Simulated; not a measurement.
# Pt5Se, PBE: a self-consistent calculation at fixed positions

Program: an electronic-structure code (development build), plane waves with its own PAW datasets. The cell is a known structure type with other elements put in, then strained and with its atoms displaced. It was generated, and needn't be a real material.

## Input

Lengths are in Å, energies in eV and positions fractional. Keys for the starting density, mixing and convergence are left out.

```yaml
crystal:
  lattice:
    - [5.224121, 0.299279, 0.080545]
    - [-2.352877, 4.494406, -0.104953]
    - [0.065535, -0.060768, 4.427758]
  atoms:
    - { symbol: Pt, position: [0.285504, 0.638111, 0.980303] }
    - { symbol: Pt, position: [0.708328, 0.393418, 0.003356] }
    - { symbol: Pt, position: [0.455707, 0.958016, 0.498118] }
    - { symbol: Pt, position: [0.520617, 0.566093, 0.549159] }
    - { symbol: Pt, position: [0.954681, 0.515491, 0.52789] }
    - { symbol: Se, position: [0.058239, 0.015476, 0.997903] }
kpoints:
  mp_grid: { grid: [4, 4, 4], shift: [0.5, 0.0, 0.5] }
magnetization:
  spin_polarized: false
scf:
  occupations: { method: fermi_dirac }
  lower_state_search: "off"
hamiltonian:
  pseudopotentials: { kind: paw }
  xc: pbe
basis:
  ecutwfc: 420
```

## Result

- Free energy: -68078.9126 eV per cell, -11346.4854 eV per atom (its zero depends on the PAW datasets)
- Energy extrapolated to zero smearing: -68078.7925 eV per cell
- Valence electrons: 106
- k-points at the start of the run: 32
- Spin: not polarised

Electrons near each atom are the smooth valence density's integral over a sphere (radii in Å: Pt 1.40, Se 1.40). The spheres may overlap, only waves up to 11 Å⁻¹ are summed, and the values aren't ionic charges.

| Atom | Electrons |
|---|---|
| Pt 1 | 17.25 |
| Pt 2 | 17.10 |
| Pt 3 | 17.32 |
| Pt 4 | 17.70 |
| Pt 5 | 17.33 |
| Se 6 | 14.71 |

Long-wave Fourier components of the smooth valence density, as its integral over the cell times exp(-iG·r), in electrons:

| h k l | d, Å | Re | Im |
|---|---|---|---|
| 1 0 0 | 4.767 | -8.79 | -2.92 |
| 0 1 0 | 4.620 | -20.7 | 11.6 |
| 0 0 1 | 4.425 | -0.24 | 8.17 |
| 1 -1 0 | 4.325 | -14.8 | -6.52 |
| 1 0 1 | 3.266 | 16.7 | -7.06 |
| 0 1 -1 | 3.245 | 7.77 | -2.14 |
| 1 0 -1 | 3.220 | 15.3 | -3.94 |
| 1 -1 1 | 3.159 | 9.21 | -2.15 |
| 0 1 1 | 3.148 | 2.17 | -13.7 |
| 1 -1 -1 | 3.031 | 12.0 | -3.99 |
| 1 1 0 | 2.792 | 16.2 | -18.3 |
| 2 -1 0 | 2.599 | 18.0 | -7.98 |
| 1 -2 0 | 2.527 | 18.6 | 2.74 |
| 2 0 0 | 2.383 | 14.1 | 0.16 |

This state isn't known to be the ground state.
